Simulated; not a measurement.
# Bi4MnS7, PBE: a self-consistent calculation at fixed positions

Program: an electronic-structure code (development build), plane waves with its own PAW datasets. The cell is disordered. It was generated, and needn't be a real material.

## Input

Lengths are in Å, energies in eV and positions fractional. Keys for the starting density, mixing and convergence are left out.

```yaml
crystal:
  lattice:
    - [6.631744, -1.651426, 1.989316]
    - [-0.477893, 7.20631, 0.597031]
    - [0.398821, -0.144389, 6.85291]
  atoms:
    - { symbol: Bi, position: [0.165762, 0.443182, 0.932098] }
    - { symbol: Bi, position: [0.61168, 0.573647, 0.049346] }
    - { symbol: Bi, position: [0.324838, 0.108884, 0.521703] }
    - { symbol: Bi, position: [0.800806, 0.002617, 0.730262] }
    - { symbol: Mn, position: [0.610026, 0.603719, 0.526189] }
    - { symbol: S, position: [0.708297, 0.194595, 0.121001] }
    - { symbol: S, position: [0.95494, 0.027018, 0.255902] }
    - { symbol: S, position: [0.16597, 0.422008, 0.377254] }
    - { symbol: S, position: [0.306902, 0.864162, 0.176279] }
    - { symbol: S, position: [0.024493, 0.70308, 0.575085] }
    - { symbol: S, position: [0.461849, 0.199303, 0.88924] }
    - { symbol: S, position: [0.06622, 0.826768, 0.932162] }
kpoints:
  mp_grid: { grid: [3, 3, 3], shift: [0.5, 0.5, 0.5] }
magnetization:
  spin_polarized: false
scf:
  occupations: { method: fermi_dirac }
  lower_state_search: "off"
hamiltonian:
  pseudopotentials: { kind: paw }
  xc: pbe
basis:
  ecutwfc: 420
```

## Result

- Free energy: -59790.8122 eV per cell, -4982.5677 eV per atom (its zero depends on the PAW datasets)
- Energy extrapolated to zero smearing: -59790.5441 eV per cell
- Valence electrons: 117
- k-points at the start of the run: 14
- Spin: not polarised

Electrons near each atom are the smooth valence density's integral over a sphere (radii in Å: Bi 1.40, Mn 1.40, S 1.32). The spheres may overlap, only waves up to 11 Å⁻¹ are summed, and the values aren't ionic charges.

| Atom | Electrons |
|---|---|
| Bi 1 | 12.55 |
| Bi 2 | 12.59 |
| Bi 3 | 12.56 |
| Bi 4 | 12.60 |
| Mn 5 | 13.72 |
| S 6 | 5.05 |
| S 7 | 4.96 |
| S 8 | 5.01 |
| S 9 | 4.98 |
| S 10 | 5.02 |
| S 11 | 5.06 |
| S 12 | 5.04 |

Long-wave Fourier components of the smooth valence density, as its integral over the cell times exp(-iG·r), in electrons:

| h k l | d, Å | Re | Im |
|---|---|---|---|
| 0 1 0 | 6.885 | -3.55 | 1.57 |
| 1 0 0 | 6.375 | -6.55 | -0.06 |
| 0 0 1 | 6.375 | 2.04 | 8.95 |
| 1 0 1 | 5.668 | -0.68 | 4.82 |
| 1 -1 0 | 5.616 | 21.9 | 0.12 |
| 0 1 1 | 5.114 | -10.4 | 2.74 |
| 1 -1 1 | 4.678 | -14.1 | 13.5 |
| 0 1 -1 | 4.337 | -9.66 | -7.69 |
| 1 1 1 | 4.126 | -7.38 | 3.72 |
| 1 1 0 | 4.093 | -1.14 | 1.52 |
| 1 -1 -1 | 3.865 | -5.18 | 6.07 |
| 1 0 -1 | 3.855 | 8.89 | -2.82 |
| 1 -2 0 | 3.514 | -15.2 | -17.5 |
| 0 2 0 | 3.443 | 20.6 | -19.4 |

This state isn't known to be the ground state.
